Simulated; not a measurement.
# Ir4Y2, r2SCAN with spin-orbit coupling: a self-consistent calculation at fixed positions

Program: an electronic-structure code (development build), plane waves with its own PAW datasets. The cell is a known structure type with other elements put in, at an estimated volume. It was generated, and needn't be a real material.

## Input

Lengths are in Å, energies in eV and positions fractional. Keys for the starting density, mixing and convergence are left out.

```yaml
crystal:
  lattice:
    - [0.0, 3.842872, 3.842872]
    - [3.842872, 0.0, 3.842872]
    - [3.842872, 3.842872, 0.0]
  atoms:
    - { symbol: Ir, position: [0.625, 0.625, 0.625] }
    - { symbol: Ir, position: [0.125, 0.625, 0.625] }
    - { symbol: Ir, position: [0.625, 0.625, 0.125] }
    - { symbol: Ir, position: [0.625, 0.125, 0.625] }
    - { symbol: "Y", position: [0.0, 0.0, 0.0] }
    - { symbol: "Y", position: [0.25, 0.25, 0.25] }
kpoints:
  mp_grid: { grid: [4, 4, 4], shift: [0.0, 0.0, 0.0] }
magnetization:
  noncollinear: true
  spin_orbit: true
scf:
  occupations: { method: fermi_dirac }
hamiltonian:
  pseudopotentials: { kind: paw_fr }
  xc: r2scan
basis:
  ecutwfc: 500
```

## Result

- Free energy: -55410.9261 eV per cell, -9235.1543 eV per atom (its zero depends on the PAW datasets)
- Energy extrapolated to zero smearing: -55410.8546 eV per cell
- Valence electrons: 90
- k-points at the start of the run: 8
- Spin: spinor wavefunctions, with every site's spin moment under 0.01 μB

Electrons near each atom are the smooth valence density's integral over a sphere (radii in Å: Ir 1.40, Y 1.40). The spheres may overlap, only waves up to 11 Å⁻¹ are summed, and the values aren't ionic charges.

| Atom | Electrons |
|---|---|
| Ir 1 | 16.02 |
| Ir 2 | 16.02 |
| Ir 3 | 16.02 |
| Ir 4 | 16.02 |
| Y 5 | 8.86 |
| Y 6 | 8.86 |

Long-wave Fourier components of the smooth valence density, as its integral over the cell times exp(-iG·r), in electrons:

| h k l | d, Å | Re | Im |
|---|---|---|---|
| 0 0 1 | 4.437 | -11.2 | 11.2 |
| 0 1 0 | 4.437 | -11.2 | 11.2 |
| 1 0 0 | 4.437 | -11.2 | 11.2 |
| 1 1 1 | 4.437 | -11.2 | -11.2 |
| 0 1 -1 | 2.717 | 9.04 | 0.00 |
| 1 0 -1 | 2.717 | 9.04 | 0.00 |
| 1 1 2 | 2.717 | 9.04 | 0.00 |
| 1 -1 0 | 2.717 | 9.04 | 0.00 |
| 1 2 1 | 2.717 | 9.04 | 0.00 |
| 2 1 1 | 2.717 | 9.04 | 0.00 |
| 0 1 2 | 2.317 | 14.0 | 14.0 |
| 0 2 1 | 2.317 | 14.0 | 14.0 |
| 1 0 2 | 2.317 | 14.0 | 14.0 |
| 1 1 -1 | 2.317 | 14.0 | -14.0 |

This state isn't known to be the ground state.
